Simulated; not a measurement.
# F6FeSn, PBE +U: a self-consistent calculation at fixed positions

Program: an electronic-structure code (development build), plane waves with its own PAW datasets. The cell is strained, with displaced atoms. It was generated, and needn't be a real material.

## Input

Lengths are in Å, energies in eV and positions fractional. Keys for the starting density, mixing and convergence are left out.

```yaml
crystal:
  lattice:
    - [5.072787, 0.085811, 0.167439]
    - [-2.462079, 4.490397, -0.109843]
    - [-2.362685, 1.441363, 4.465526]
  atoms:
    - { symbol: F, position: [0.399786, 0.985349, 0.267919] }
    - { symbol: F, position: [0.994627, 0.176742, 0.255403] }
    - { symbol: F, position: [0.810814, 0.586861, 0.23702] }
    - { symbol: F, position: [0.575125, 0.009292, 0.728576] }
    - { symbol: F, position: [0.000535, 0.782005, 0.770375] }
    - { symbol: F, position: [0.197605, 0.429185, 0.748344] }
    - { symbol: Fe, position: [0.490067, 0.514707, 0.489451] }
    - { symbol: Sn, position: [0.995272, 0.986913, 0.992193] }
kpoints:
  mp_grid: { grid: [4, 4, 4], shift: [0.5, 0.5, 0.0] }
magnetization:
  spin_polarized: true
scf:
  occupations: { method: fermi_dirac }
hamiltonian:
  pseudopotentials: { kind: paw }
  xc: pbe
  hubbard:
    projectors: all-electron-ortho-atomic
    sites: [{ species: Fe, l: d, u_eff: 3.54 }]
basis:
  ecutwfc: 420
```

## Result

- Free energy: -15353.6172 eV per cell, -1919.2021 eV per atom (its zero depends on the PAW datasets)
- Energy extrapolated to zero smearing: -15353.6172 eV per cell
- Valence electrons: 72
- k-points at the start of the run: 32
- Spin: collinear
- Total spin moment of the cell: about 4.0 μB

Electrons near each atom are the smooth valence density's integral over a sphere (radii in Å: F 0.96, Fe 1.40, Sn 1.40). The spheres may overlap, only waves up to 11 Å⁻¹ are summed, and the values aren't ionic charges. The spin moments are the program's own, from other spheres that don't overlap.

| Atom | Electrons | Spin moment, μB |
|---|---|---|
| F 1 | 6.72 | 0.01 |
| F 2 | 6.70 | 0.01 |
| F 3 | 6.75 | 0.01 |
| F 4 | 6.69 | 0.01 |
| F 5 | 6.74 | 0.01 |
| F 6 | 6.69 | 0.02 |
| Fe 7 | 14.47 | 3.57 |
| Sn 8 | 13.03 | 0.00 |

Eigenvalues of the Hubbard occupation matrices (spin up; spin down):

- Fe 7 3d: 1.00 1.00 1.00 1.00 1.00; 0.01 0.01 0.04 0.07 1.00

Long-wave Fourier components of the smooth valence density, as its integral over the cell times exp(-iG·r), in electrons:

| h k l | d, Å | Re | Im |
|---|---|---|---|
| 0 0 1 | 4.550 | -3.29 | -0.43 |
| 1 0 0 | 4.328 | 3.44 | -1.27 |
| 0 1 0 | 4.318 | 2.74 | 3.30 |
| 1 -1 -1 | 4.077 | 4.73 | -1.65 |
| 1 -1 0 | 3.783 | 16.2 | 0.38 |
| 0 1 1 | 3.752 | 15.1 | 0.30 |
| 1 0 -1 | 3.662 | 18.2 | 1.17 |
| 1 0 1 | 2.786 | 24.4 | 1.73 |
| 0 1 -1 | 2.744 | 20.4 | 1.16 |
| 1 1 0 | 2.634 | 5.26 | 0.80 |
| 1 -1 -2 | 2.608 | 20.3 | -0.68 |
| 1 -2 -1 | 2.556 | 7.52 | 1.55 |
| 2 -1 -1 | 2.531 | 1.31 | -0.05 |
| 1 -1 1 | 2.382 | -6.57 | -4.79 |

This state isn't known to be the ground state.
